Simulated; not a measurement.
# Lu2N6C3, PBE: a self-consistent calculation at fixed positions

Program: an electronic-structure code (development build), plane waves with its own PAW datasets. The cell matches entry 4332821 of the Crystallography Open Database, at 1.037 times its volume per atom.

## Input

Lengths are in Å, energies in eV and positions fractional. Keys for the starting density, mixing and convergence are left out.

```yaml
crystal:
  lattice:
    - [3.175153, 1.833179, 4.95382]
    - [-3.175153, 1.833179, 4.95382]
    - [0.0, -3.666347, 4.95382]
  atoms:
    - { symbol: Lu, position: [0.1716, 0.1716, 0.1716] }
    - { symbol: Lu, position: [0.8284, 0.8284, 0.8284] }
    - { symbol: "N", position: [0.8193, 0.4075, 0.0093] }
    - { symbol: "N", position: [0.0093, 0.8193, 0.4075] }
    - { symbol: "N", position: [0.4075, 0.0093, 0.8193] }
    - { symbol: "N", position: [0.9907, 0.5925, 0.1807] }
    - { symbol: "N", position: [0.5925, 0.1807, 0.9907] }
    - { symbol: "N", position: [0.1807, 0.9907, 0.5925] }
    - { symbol: C, position: [0.2975, 0.0, 0.7025] }
    - { symbol: C, position: [0.7025, 0.2975, 0.0] }
    - { symbol: C, position: [0.0, 0.7025, 0.2975] }
kpoints:
  mp_grid: { grid: [4, 4, 4], shift: [0.5, 0.5, 0.5] }
magnetization:
  spin_polarized: false
scf:
  occupations: { method: fermi_dirac }
  lower_state_search: "off"
hamiltonian:
  pseudopotentials: { kind: paw }
  xc: pbe
basis:
  ecutwfc: 420
```

## Result

- Free energy: -32529.5012 eV per cell, -2957.2274 eV per atom (its zero depends on the PAW datasets)
- Energy extrapolated to zero smearing: -32529.5012 eV per cell
- Valence electrons: 92
- k-points at the start of the run: 10
- Spin: not polarised

Electrons near each atom are the smooth valence density's integral over a sphere (radii in Å: Lu 1.40, N 1.02, C 1.06). The spheres may overlap, only waves up to 11 Å⁻¹ are summed, and the values aren't ionic charges.

| Atom | Electrons |
|---|---|
| Lu 1 | 22.94 |
| Lu 2 | 22.94 |
| N 3 | 5.37 |
| N 4 | 5.37 |
| N 5 | 5.37 |
| N 6 | 5.37 |
| N 7 | 5.37 |
| N 8 | 5.37 |
| C 9 | 5.21 |
| C 10 | 5.21 |
| C 11 | 5.21 |

Long-wave Fourier components of the smooth valence density, as the integral over the cell of the density times exp(-iG·r), in electrons:

| h k l | d, Å | Re | Im |
|---|---|---|---|
| 0 1 0 | 5.158 | 26.7 | 0.00 |
| 1 0 0 | 5.158 | 26.7 | 0.00 |
| 0 0 1 | 5.158 | 26.7 | 0.00 |
| 1 1 1 | 4.954 | -30.5 | 0.00 |
| 1 0 1 | 4.420 | -23.5 | 0.00 |
| 0 1 1 | 4.420 | -23.5 | 0.00 |
| 1 1 0 | 4.420 | -23.5 | 0.00 |
| 1 -1 0 | 3.175 | 23.0 | -20.6 |
| 1 0 -1 | 3.175 | 23.0 | 20.6 |
| 0 1 -1 | 3.175 | 23.0 | -20.6 |
| 2 1 1 | 3.079 | -10.2 | 0.00 |
| 1 1 2 | 3.079 | -10.2 | 0.00 |
| 1 2 1 | 3.079 | -10.2 | 0.00 |
| 1 -1 1 | 2.704 | 4.45 | 0.00 |

This state isn't known to be the ground state.
